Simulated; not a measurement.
# Si4Ta4Rh4, a composed functional: a self-consistent calculation at fixed positions

Program: an electronic-structure code (development build), plane waves with its own PAW datasets. The cell matches entry 1522285 of the Crystallography Open Database, at 1.045 times its volume per atom.

## Input

Lengths are in Å, energies in eV and positions fractional. Keys for the starting density, mixing and convergence are left out.

```yaml
crystal:
  lattice:
    - [6.459975, 0.0, 0.0]
    - [0.0, 3.802313, 0.0]
    - [0.0, 0.0, 7.405734]
  atoms:
    - { symbol: Si, position: [0.7788, 0.25, 0.6345] }
    - { symbol: Si, position: [0.7212, 0.75, 0.1345] }
    - { symbol: Si, position: [0.2788, 0.25, 0.8655] }
    - { symbol: Si, position: [0.2212, 0.75, 0.3655] }
    - { symbol: Ta, position: [0.0263, 0.25, 0.1728] }
    - { symbol: Ta, position: [0.4737, 0.75, 0.6728] }
    - { symbol: Ta, position: [0.5263, 0.25, 0.3272] }
    - { symbol: Ta, position: [0.9737, 0.75, 0.8272] }
    - { symbol: Rh, position: [0.1473, 0.25, 0.5659] }
    - { symbol: Rh, position: [0.3527, 0.75, 0.0659] }
    - { symbol: Rh, position: [0.6473, 0.25, 0.9341] }
    - { symbol: Rh, position: [0.8527, 0.75, 0.4341] }
kpoints:
  mp_grid: { grid: [3, 5, 3], shift: [0.0, 0.0, 0.5] }
magnetization:
  spin_polarized: false
scf:
  occupations: { method: fermi_dirac, width: 0.0972 }
  lower_state_search: "off"
hamiltonian:
  pseudopotentials: { kind: paw }
  xc: { exchange: rpbe, correlation: pbe }
basis:
  ecutwfc: 420
```

## Result

- Free energy: -67985.9188 eV per cell, -5665.4932 eV per atom (its zero depends on the PAW datasets)
- Energy extrapolated to zero smearing: -67985.8591 eV per cell
- Valence electrons: 136
- k-points at the start of the run: 12
- Spin: not polarised

Electrons near each atom are the smooth valence density's integral over a sphere (radii in Å: Si 1.40, Ta 1.40, Rh 1.40). The spheres may overlap, only waves up to 11 Å⁻¹ are summed, and the values aren't ionic charges.

| Atom | Electrons |
|---|---|
| Si 1 | 4.02 |
| Si 2 | 4.02 |
| Si 3 | 4.02 |
| Si 4 | 4.02 |
| Ta 5 | 11.07 |
| Ta 6 | 11.07 |
| Ta 7 | 11.07 |
| Ta 8 | 11.07 |
| Rh 9 | 16.62 |
| Rh 10 | 16.62 |
| Rh 11 | 16.62 |
| Rh 12 | 16.62 |

Long-wave Fourier components of the smooth valence density, as its integral over the cell times exp(-iG·r), in electrons:

| h k l | d, Å | Re | Im |
|---|---|---|---|
| 1 0 1 | 4.868 | -14.2 | 0.00 |
| 1 0 -1 | 4.868 | -14.2 | 0.00 |
| 0 0 2 | 3.703 | 14.6 | 0.00 |
| 0 1 1 | 3.382 | -2.92 | 0.00 |
| 0 1 -1 | 3.382 | 2.92 | 0.00 |
| 2 0 0 | 3.230 | 9.23 | 0.00 |
| 1 0 2 | 3.212 | -25.4 | 0.00 |
| 1 0 -2 | 3.212 | 25.4 | 0.00 |
| 1 1 1 | 2.997 | 26.5 | 0.00 |
| 1 1 -1 | 2.997 | 26.5 | 0.00 |
| 1 -1 1 | 2.997 | -26.5 | 0.00 |
| 1 -1 -1 | 2.997 | -26.5 | 0.00 |
| 2 0 1 | 2.961 | 7.92 | 0.00 |
| 2 0 -1 | 2.961 | -7.92 | 0.00 |

This state isn't known to be the ground state.
